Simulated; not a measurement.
# VTaSr2O6, r2SCAN +U: a self-consistent calculation at fixed positions

Program: an electronic-structure code (development build), plane waves with its own PAW datasets. The cell is a known structure type with other elements put in, at an estimated volume. It was generated, and needn't be a real material.

## Input

Lengths are in Å, energies in eV and positions fractional. Keys for the starting density, mixing and convergence are left out.

```yaml
crystal:
  lattice:
    - [0.0, 4.03865702, 4.03865702]
    - [4.03865702, 0.0, 4.03865702]
    - [4.03865702, 4.03865702, 0.0]
  atoms:
    - { symbol: V, position: [0.0, 0.0, 0.0], spin: 2.0 }
    - { symbol: Ta, position: [0.5, 0.5, 0.5] }
    - { symbol: Sr, position: [0.25, 0.25, 0.25] }
    - { symbol: Sr, position: [0.75, 0.75, 0.75] }
    - { symbol: O, position: [0.746369027, 0.253630973, 0.253630973] }
    - { symbol: O, position: [0.253630973, 0.746369027, 0.746369027] }
    - { symbol: O, position: [0.253630973, 0.746369027, 0.253630973] }
    - { symbol: O, position: [0.746369027, 0.253630973, 0.746369027] }
    - { symbol: O, position: [0.253630973, 0.253630973, 0.746369027] }
    - { symbol: O, position: [0.746369027, 0.746369027, 0.253630973] }
kpoints:
  mp_grid: { grid: [4, 4, 4], shift: [0.0, 0.0, 0.0] }
magnetization:
  spin_polarized: true
scf:
  occupations: { method: fermi_dirac }
hamiltonian:
  pseudopotentials: { kind: paw }
  xc: r2scan
  hubbard:
    projectors: all-electron-ortho-atomic
    sites: [{ species: V, l: d, u_eff: 6.06 }]
basis:
  ecutwfc: 500
```

## Result

- Free energy: -23396.2444 eV per cell, -2339.6244 eV per atom (its zero depends on the PAW datasets)
- Energy extrapolated to zero smearing: -23396.2444 eV per cell
- Valence electrons: 82
- k-points at the start of the run: 36 (the crystal's symmetry wasn't imposed)
- Spin: collinear
- Total spin moment of the cell: about 2.0 μB

Electrons near each atom are the smooth valence density's integral over a sphere (radii in Å: V 1.40, Ta 1.40, Sr 1.40, O 0.95). The spheres may overlap, only waves up to 11 Å⁻¹ are summed, and the values aren't ionic charges. The spin moments are the program's own, from other spheres that don't overlap.

| Atom | Electrons | Spin moment, μB |
|---|---|---|
| V 1 | 12.38 | 1.61 |
| Ta 2 | 11.88 | 0.01 |
| Sr 3 | 7.98 | 0.00 |
| Sr 4 | 7.98 | 0.00 |
| O 5 | 5.78 | 0.00 |
| O 6 | 5.78 | 0.00 |
| O 7 | 5.78 | 0.00 |
| O 8 | 5.78 | 0.00 |
| O 9 | 5.78 | 0.00 |
| O 10 | 5.78 | 0.00 |

Eigenvalues of the Hubbard occupation matrices (spin up; spin down):

- V 1 3d: 0.10 0.21 0.21 0.99 0.99; 0.06 0.06 0.07 0.18 0.18

Long-wave Fourier components of the smooth valence density, as its integral over the cell times exp(-iG·r), in electrons:

| h k l | d, Å | Re | Im |
|---|---|---|---|
| 0 0 1 | 4.663 | 0.29 | 0.00 |
| 0 1 0 | 4.663 | 0.32 | 0.00 |
| 1 0 0 | 4.663 | 0.29 | 0.00 |
| 1 1 1 | 4.663 | 0.29 | 0.00 |
| 0 1 1 | 4.039 | 16.2 | 0.00 |
| 1 0 1 | 4.039 | 16.2 | 0.00 |
| 1 1 0 | 4.039 | 16.2 | 0.00 |
| 0 1 -1 | 2.856 | 13.8 | 0.00 |
| 1 0 -1 | 2.856 | 13.7 | 0.00 |
| 1 1 2 | 2.856 | 13.7 | 0.00 |
| 1 2 1 | 2.856 | 13.8 | 0.00 |
| 1 -1 0 | 2.856 | 13.8 | 0.00 |
| 2 1 1 | 2.856 | 13.7 | 0.00 |
| 0 1 2 | 2.435 | 2.18 | 0.00 |

This state isn't known to be the ground state.
